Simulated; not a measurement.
# Ce2RuN3, HSE06: a self-consistent calculation at fixed positions

Program: an electronic-structure code (development build), plane waves with its own PAW datasets. The cell is a known structure type with other elements put in, at an estimated volume. It was generated, and needn't be a real material.

## Input

Lengths are in Å, energies in eV and positions fractional. Keys for the starting density, mixing and convergence are left out.

```yaml
crystal:
  lattice:
    - [0.0, 3.469799, 0.0]
    - [3.777482, 0.0, 0.0]
    - [1.888741, 1.734899, -6.275808]
  atoms:
    - { symbol: Ce, position: [0.35332, 0.35332, 0.29336], spin: 1.0 }
    - { symbol: Ce, position: [0.64668, 0.64668, 0.70664], spin: 1.0 }
    - { symbol: Ru, position: [0.0, 0.0, 0.0], spin: 2.0 }
    - { symbol: "N", position: [0.0, 0.5, 0.0] }
    - { symbol: "N", position: [0.1638, 0.1638, 0.6724] }
    - { symbol: "N", position: [0.8362, 0.8362, 0.3276] }
kpoints:
  mp_grid: { grid: [5, 5, 3], shift: [0, 0, 0] }
magnetization:
  spin_polarized: true
scf:
  occupations: { method: fermi_dirac }
hamiltonian:
  pseudopotentials: { kind: paw }
  xc: hse06
basis:
  ecutwfc: 420
```

## Result

- Free energy: -20195.9847 eV per cell, -3365.9975 eV per atom (its zero depends on the PAW datasets)
- Energy extrapolated to zero smearing: -20195.9535 eV per cell
- Valence electrons: 55
- k-points at the start of the run: 38
- Spin: collinear
- Total spin moment of the cell: about 0.7 μB

Electrons near each atom are the smooth valence density's integral over a sphere (radii in Å: Ce 1.40, Ru 1.40, N 1.02). The spheres may overlap, only waves up to 11 Å⁻¹ are summed, and the values aren't ionic charges. The spin moments are the program's own, from other spheres that don't overlap.

| Atom | Electrons | Spin moment, μB |
|---|---|---|
| Ce 1 | 9.41 | 0.65 |
| Ce 2 | 9.32 | 0.02 |
| Ru 3 | 15.98 | -0.05 |
| N 4 | 5.15 | -0.01 |
| N 5 | 4.90 | -0.01 |
| N 6 | 4.91 | -0.02 |

Long-wave Fourier components of the smooth valence density, as its integral over the cell times exp(-iG·r), in electrons:

| h k l | d, Å | Re | Im |
|---|---|---|---|
| 0 0 1 | 6.276 | 9.27 | -0.05 |
| 0 1 0 | 3.617 | 4.19 | -0.05 |
| 0 1 1 | 3.617 | 4.19 | 0.05 |
| 1 0 0 | 3.344 | 11.4 | -0.06 |
| 1 0 1 | 3.344 | 11.4 | 0.06 |
| 0 0 2 | 3.138 | 1.32 | 0.08 |
| 0 1 2 | 2.804 | 6.63 | 0.05 |
| 0 1 -1 | 2.804 | 6.63 | -0.05 |
| 1 0 2 | 2.671 | 12.0 | 0.04 |
| 1 0 -1 | 2.671 | 12.0 | -0.04 |
| 1 1 1 | 2.555 | 17.6 | 0.00 |
| 1 -1 0 | 2.555 | 17.6 | 0.00 |
| 1 1 0 | 2.367 | 0.63 | 0.09 |
| 1 1 2 | 2.367 | 0.63 | -0.09 |

This state isn't known to be the ground state. A hybrid can settle in a wrong state on a partly filled d or f shell, so these values are doubtful.
